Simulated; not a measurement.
# Fe2S2, PBEsol: a self-consistent calculation at fixed positions

Program: an electronic-structure code (development build), plane waves with its own PAW datasets. The cell is a known structure type with other elements put in, at an estimated volume. It was generated, and needn't be a real material.

## Input

Lengths are in Å, energies in eV and positions fractional. Keys for the starting density, mixing and convergence are left out.

```yaml
crystal:
  lattice:
    - [0.0, 2.48528, 2.48528]
    - [4.97056, 0.0, 4.97056]
    - [2.48528, 2.48528, 0.0]
  atoms:
    - { symbol: Fe, position: [0.0, 0.0, 0.0], spin: 3.74, spin_axis: [0.0, 0.0, 1.0] }
    - { symbol: S, position: [0.5, 0.25, 0.5] }
    - { symbol: Fe, position: [0.0, 0.5, 0.0], spin: 3.74, spin_axis: [0.86603, 0.0, 0.5] }
    - { symbol: S, position: [0.5, 0.75, 0.5] }
kpoints:
  mp_grid: { grid: [6, 3, 6], shift: [0.0, 0.5, 0.0] }
magnetization:
  noncollinear: true
  spin_orbit: false
scf:
  occupations: { method: fermi_dirac }
hamiltonian:
  pseudopotentials: { kind: paw }
  xc: pbesol
basis:
  ecutwfc: 420
```

## Result

The moments were held by a constraint that the input above leaves out: spin_locking {"lock_directions": true}.

- Free energy: -10667.9621 eV per cell, -2666.9905 eV per atom (its zero depends on the PAW datasets)
- Energy extrapolated to zero smearing: -10667.8699 eV per cell
- Valence electrons: 44
- k-points at the start of the run: 16
- Spin: spinor wavefunctions
- Total spin moment of the cell: about (3.0, 0.0, 5.1) μB

Electrons near each atom are the smooth valence density's integral over a sphere (radii in Å: Fe 1.40, S 1.32). The spheres may overlap, only waves up to 11 Å⁻¹ are summed, and the values aren't ionic charges. The spin moments are the program's own, under a smooth weight round each atom that overlaps its neighbours', so an atom can show some of a neighbour's spin and they needn't add up to the total.

| Atom | Electrons | Spin moment (x, y, z), μB |
|---|---|---|
| Fe 1 | 15.36 | 0.02, 0.00, 2.96 |
| S 2 | 5.45 | 0.10, 0.00, 0.17 |
| Fe 3 | 15.36 | 2.56, 0.00, 1.50 |
| S 4 | 5.45 | 0.10, 0.00, 0.17 |

Long-wave Fourier components of the smooth valence density, as the integral over the cell of the density times exp(-iG·r), in electrons:

| h k l | d, Å | Re | Im |
|---|---|---|---|
| 0 0 1 | 2.870 | 17.3 | 0.00 |
| 0 2 0 | 2.870 | 17.3 | 0.00 |
| 1 0 0 | 2.870 | 17.3 | 0.00 |
| 1 2 1 | 2.870 | 17.3 | 0.00 |
| 0 2 1 | 2.485 | 23.6 | 0.00 |
| 1 0 1 | 2.485 | 23.6 | 0.00 |
| 1 2 0 | 2.485 | 23.6 | 0.00 |
| 0 2 -1 | 1.757 | 15.4 | 0.00 |
| 1 0 -1 | 1.757 | 15.4 | 0.00 |
| 1 2 2 | 1.757 | 15.4 | 0.00 |
| 1 -2 0 | 1.757 | 15.4 | 0.00 |
| 1 4 1 | 1.757 | 15.4 | 0.00 |
| 2 2 1 | 1.757 | 15.4 | 0.00 |
| 0 2 2 | 1.499 | 12.0 | 0.00 |
